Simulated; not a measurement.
# CoTa, r2SCAN +U: a self-consistent calculation at fixed positions

Program: an electronic-structure code (development build), plane waves with its own PAW datasets. The cell is a known structure type with other elements put in, then strained and with its atoms displaced. It was generated, and needn't be a real material.

## Input

Lengths are in Å, energies in eV and positions fractional. Keys for the starting density, mixing and convergence are left out.

```yaml
crystal:
  lattice:
    - [3.004325, 0.001815, -0.004486]
    - [0.001815, 3.000608, -0.000559]
    - [-0.004486, -0.000559, 2.993909]
  atoms:
    - { symbol: Co, position: [0.077591, 0.023799, 0.992019] }
    - { symbol: Ta, position: [0.571396, 0.417002, 0.548692] }
kpoints:
  mp_grid: { grid: [6, 6, 6], shift: [0.5, 0.5, 0.0] }
magnetization:
  spin_polarized: false
scf:
  occupations: { method: fermi_dirac }
  lower_state_search: "off"
hamiltonian:
  pseudopotentials: { kind: paw }
  xc: r2scan
  hubbard:
    projectors: all-electron-ortho-atomic
    sites: [{ species: Co, l: d, u_eff: 3.79 }]
basis:
  ecutwfc: 500
```

## Result

- Free energy: -15072.3381 eV per cell, -7536.1691 eV per atom (its zero depends on the PAW datasets)
- Energy extrapolated to zero smearing: -15072.2957 eV per cell
- Valence electrons: 30
- k-points at the start of the run: 108
- Spin: not polarised

Electrons near each atom are the smooth valence density's integral over a sphere (radii in Å: Co 1.39, Ta 1.40). The spheres may overlap, only waves up to 11 Å⁻¹ are summed, and the values aren't ionic charges.

| Atom | Electrons |
|---|---|
| Co 1 | 17.50 |
| Ta 2 | 11.50 |

Eigenvalues of the Hubbard occupation matrices (for one spin):

- Co 1 3d: 0.70 0.81 0.81 0.83 0.85

Long-wave Fourier components of the smooth valence density, as its integral over the cell times exp(-iG·r), in electrons:

| h k l | d, Å | Re | Im |
|---|---|---|---|
| 1 0 0 | 3.004 | 5.33 | -3.12 |
| 0 1 0 | 3.001 | 6.90 | -5.25 |
| 0 0 1 | 2.994 | 6.46 | 2.65 |
| 1 1 0 | 2.124 | 11.9 | -5.74 |
| 1 0 -1 | 2.124 | 12.5 | -5.74 |
| 1 -1 0 | 2.122 | 11.7 | -6.50 |
| 0 1 -1 | 2.120 | 12.5 | 0.79 |
| 0 1 1 | 2.119 | 13.8 | -0.18 |
| 1 0 1 | 2.118 | 11.9 | -6.90 |
| 1 1 -1 | 1.734 | 4.10 | -6.19 |
| 1 -1 -1 | 1.733 | 5.73 | -1.62 |
| 1 1 1 | 1.731 | 4.51 | -4.01 |
| 1 -1 1 | 1.730 | 7.22 | 0.01 |
| 2 0 0 | 1.502 | 4.98 | -7.13 |

This state isn't known to be the ground state.
